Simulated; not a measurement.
# Re2C2Mg, r2SCAN: a self-consistent calculation at fixed positions

Program: an electronic-structure code (development build), plane waves with its own PAW datasets. The cell is a known structure type with other elements put in, at an estimated volume. It was generated, and needn't be a real material.

## Input

Lengths are in Å, energies in eV and positions fractional. Keys for the starting density, mixing and convergence are left out.

```yaml
crystal:
  lattice:
    - [3.440584, 0.0, 0.0]
    - [-1.72029251, 2.97963515, 0.0]
    - [0.0, 0.0, 5.92652549]
  atoms:
    - { symbol: Re, position: [0.33333, 0.66667, 0.3773] }
    - { symbol: Re, position: [0.66667, 0.33333, 0.6227] }
    - { symbol: C, position: [0.33333, 0.66667, 0.7346] }
    - { symbol: C, position: [0.66667, 0.33333, 0.2654] }
    - { symbol: Mg, position: [0.0, 0.0, 0.0] }
kpoints:
  mp_grid: { grid: [6, 6, 3], shift: [0.0, 0.0, 0.5] }
magnetization:
  spin_polarized: false
scf:
  occupations: { method: fermi_dirac }
  lower_state_search: "off"
hamiltonian:
  pseudopotentials: { kind: paw }
  xc: r2scan
basis:
  ecutwfc: 500
```

## Result

- Free energy: -24188.7514 eV per cell, -4837.7503 eV per atom (its zero depends on the PAW datasets)
- Energy extrapolated to zero smearing: -24188.6997 eV per cell
- Valence electrons: 48
- k-points at the start of the run: 17
- Spin: not polarised

Electrons near each atom are the smooth valence density's integral over a sphere (radii in Å: Re 1.40, C 1.06, Mg 1.40). The spheres may overlap, only waves up to 11 Å⁻¹ are summed, and the values aren't ionic charges.

| Atom | Electrons |
|---|---|
| Re 1 | 14.53 |
| Re 2 | 14.53 |
| C 3 | 4.04 |
| C 4 | 4.04 |
| Mg 5 | 8.99 |

Long-wave Fourier components of the smooth valence density, as its integral over the cell times exp(-iG·r), in electrons:

| h k l | d, Å | Re | Im |
|---|---|---|---|
| 0 0 1 | 5.926 | -9.93 | 0.00 |
| 1 0 0 | 2.980 | -3.61 | 0.00 |
| 0 1 0 | 2.980 | -3.61 | 0.00 |
| 1 -1 0 | 2.980 | -3.61 | 0.00 |
| 0 0 2 | 2.963 | 2.98 | 0.00 |
| 1 0 1 | 2.662 | 6.93 | 0.00 |
| 1 0 -1 | 2.662 | 17.2 | 0.00 |
| 0 1 1 | 2.662 | 17.2 | 0.00 |
| 0 1 -1 | 2.662 | 6.93 | 0.00 |
| 1 -1 1 | 2.662 | 17.2 | 0.00 |
| 1 -1 -1 | 2.662 | 6.93 | 0.00 |
| 1 0 2 | 2.101 | 15.2 | 0.00 |
| 1 0 -2 | 2.101 | -1.08 | 0.00 |
| 0 1 2 | 2.101 | -1.08 | 0.00 |

This state isn't known to be the ground state.
